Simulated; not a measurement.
# Te4Au4I4, PBE: a self-consistent calculation at fixed positions

Program: an electronic-structure code (development build), plane waves with its own PAW datasets. The cell is strained, with displaced atoms. It was generated, and needn't be a real material.

## Input

Lengths are in Å, energies in eV and positions fractional. Keys for the starting density, mixing and convergence are left out.

```yaml
crystal:
  lattice:
    - [7.322355, 0.062226, 0.011676]
    - [0.064874, 7.715697, 0.003405]
    - [-2.023219, -0.014178, 6.921214]
  atoms:
    - { symbol: Te, position: [0.644365, 0.135799, 0.997216] }
    - { symbol: Te, position: [0.33572, 0.627527, 0.463942] }
    - { symbol: Te, position: [0.328678, 0.865642, 0.015181] }
    - { symbol: Te, position: [0.684586, 0.354394, 0.498479] }
    - { symbol: Au, position: [0.485575, 0.107203, 0.224625] }
    - { symbol: Au, position: [0.556891, 0.626738, 0.282333] }
    - { symbol: Au, position: [0.544919, 0.886234, 0.77289] }
    - { symbol: Au, position: [0.481423, 0.33688, 0.730121] }
    - { symbol: I, position: [0.156525, 0.07238, 0.410197] }
    - { symbol: I, position: [0.796715, 0.5836, 0.103212] }
    - { symbol: I, position: [0.831669, 0.945321, 0.626705] }
    - { symbol: I, position: [0.188499, 0.427026, 0.934841] }
kpoints:
  mp_grid: { grid: [3, 3, 3], shift: [0.0, 0.5, 0.0] }
magnetization:
  spin_polarized: false
scf:
  occupations: { method: fermi_dirac }
  lower_state_search: "off"
hamiltonian:
  pseudopotentials: { kind: paw }
  xc: pbe
basis:
  ecutwfc: 420
```

## Result

- Free energy: -110566.9402 eV per cell, -9213.9117 eV per atom (its zero depends on the PAW datasets)
- Energy extrapolated to zero smearing: -110566.9271 eV per cell
- Valence electrons: 208
- k-points at the start of the run: 14
- Spin: not polarised

Electrons near each atom are the smooth valence density's integral over a sphere (radii in Å: Te 1.40, Au 1.40, I 1.40). The spheres may overlap, only waves up to 11 Å⁻¹ are summed, and the values aren't ionic charges.

| Atom | Electrons |
|---|---|
| Te 1 | 14.49 |
| Te 2 | 14.15 |
| Te 3 | 14.13 |
| Te 4 | 14.11 |
| Au 5 | 18.14 |
| Au 6 | 18.20 |
| Au 7 | 17.92 |
| Au 8 | 17.92 |
| I 9 | 15.03 |
| I 10 | 15.18 |
| I 11 | 15.09 |
| I 12 | 15.03 |

Long-wave Fourier components of the smooth valence density, as the integral over the cell of the density times exp(-iG·r), in electrons:

| h k l | d, Å | Re | Im |
|---|---|---|---|
| 0 1 0 | 7.715 | 6.97 | -3.74 |
| 1 0 0 | 7.031 | -69.1 | 7.75 |
| 0 0 1 | 6.924 | 2.47 | -4.52 |
| 1 0 -1 | 5.810 | -1.66 | -4.51 |
| 1 1 0 | 5.240 | 0.87 | 2.01 |
| 0 1 1 | 5.155 | 7.43 | 10.9 |
| 1 -1 0 | 5.154 | -4.11 | -2.02 |
| 0 1 -1 | 5.151 | -7.84 | -6.54 |
| 1 1 -1 | 4.670 | -4.19 | 6.71 |
| 1 -1 -1 | 4.613 | -10.0 | -0.81 |
| 1 0 1 | 4.362 | -8.60 | -0.72 |
| 0 2 0 | 3.857 | 22.5 | -4.46 |
| 1 1 1 | 3.815 | -74.2 | 3.32 |
| 1 -1 1 | 3.780 | -54.7 | -1.35 |

This state isn't known to be the ground state.
